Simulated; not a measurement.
# Cl6K2TiF, PBE: a self-consistent calculation at fixed positions

Program: an electronic-structure code (development build), plane waves with its own PAW datasets. The cell is a crystal's, with a point defect. It was generated, and needn't be a real material.

## Input

Lengths are in Å, energies in eV and positions fractional. Keys for the starting density, mixing and convergence are left out.

```yaml
crystal:
  lattice:
    - [-0.00161, 4.883842, 4.886108]
    - [4.827824, 0.022276, 4.862222]
    - [4.838181, 4.870314, 0.011919]
  atoms:
    - { symbol: Cl, position: [0.814109, 0.247133, 0.200473] }
    - { symbol: Cl, position: [0.244208, 0.743173, 0.2585] }
    - { symbol: Cl, position: [0.265095, 0.772205, 0.742544] }
    - { symbol: Cl, position: [0.763829, 0.22223, 0.781651] }
    - { symbol: Cl, position: [0.265607, 0.233664, 0.782486] }
    - { symbol: Cl, position: [0.775772, 0.7231, 0.241982] }
    - { symbol: K, position: [0.247574, 0.251909, 0.294193] }
    - { symbol: K, position: [0.758488, 0.770877, 0.740047] }
    - { symbol: Ti, position: [0.017694, 0.004712, 0.024221] }
    - { symbol: F, position: [0.269446, 0.700428, 0.511638] }
kpoints:
  mp_grid: { grid: [3, 3, 3], shift: [0.5, 0.0, 0.0] }
magnetization:
  spin_polarized: false
scf:
  occupations: { method: fermi_dirac, width: 0.1092 }
  lower_state_search: "off"
hamiltonian:
  pseudopotentials: { kind: paw }
  xc: pbe
total_charge: -1
basis:
  ecutwfc: 420
```

## Result

- Free energy: -12864.4531 eV per cell, -1286.4453 eV per atom (its zero depends on the PAW datasets)
- Energy extrapolated to zero smearing: -12864.3830 eV per cell
- Valence electrons: 80
- k-points at the start of the run: 14
- Spin: not polarised

Electrons near each atom are the smooth valence density's integral over a sphere (radii in Å: Cl 1.28, K 1.40, Ti 1.40, F 0.96). The spheres may overlap, only waves up to 11 Å⁻¹ are summed, and the values aren't ionic charges.

| Atom | Electrons |
|---|---|
| Cl 1 | 6.46 |
| Cl 2 | 6.73 |
| Cl 3 | 6.44 |
| Cl 4 | 6.28 |
| Cl 5 | 6.31 |
| Cl 6 | 6.25 |
| K 7 | 7.82 |
| K 8 | 7.82 |
| Ti 9 | 11.53 |
| F 10 | 6.86 |

Long-wave Fourier components of the smooth valence density, as its integral over the cell times exp(-iG·r), in electrons:

| h k l | d, Å | Re | Im |
|---|---|---|---|
| 1 0 0 | 5.622 | 12.5 | -8.07 |
| 1 1 1 | 5.620 | 4.30 | -3.68 |
| 0 0 1 | 5.601 | 4.90 | -0.57 |
| 0 1 0 | 5.585 | 10.2 | 5.86 |
| 1 1 0 | 4.868 | 12.4 | -1.42 |
| 1 0 1 | 4.866 | 7.93 | 3.94 |
| 0 1 1 | 4.834 | 8.63 | -6.13 |
| 2 1 1 | 3.454 | 9.57 | -0.86 |
| 1 0 -1 | 3.434 | 11.9 | 11.6 |
| 1 1 2 | 3.432 | 14.9 | -6.76 |
| 0 1 -1 | 3.429 | 12.9 | -9.54 |
| 1 -1 0 | 3.426 | 5.80 | 2.76 |
| 1 2 1 | 3.426 | 12.6 | -9.08 |
| 2 1 0 | 2.941 | 7.56 | -7.65 |

This state isn't known to be the ground state.
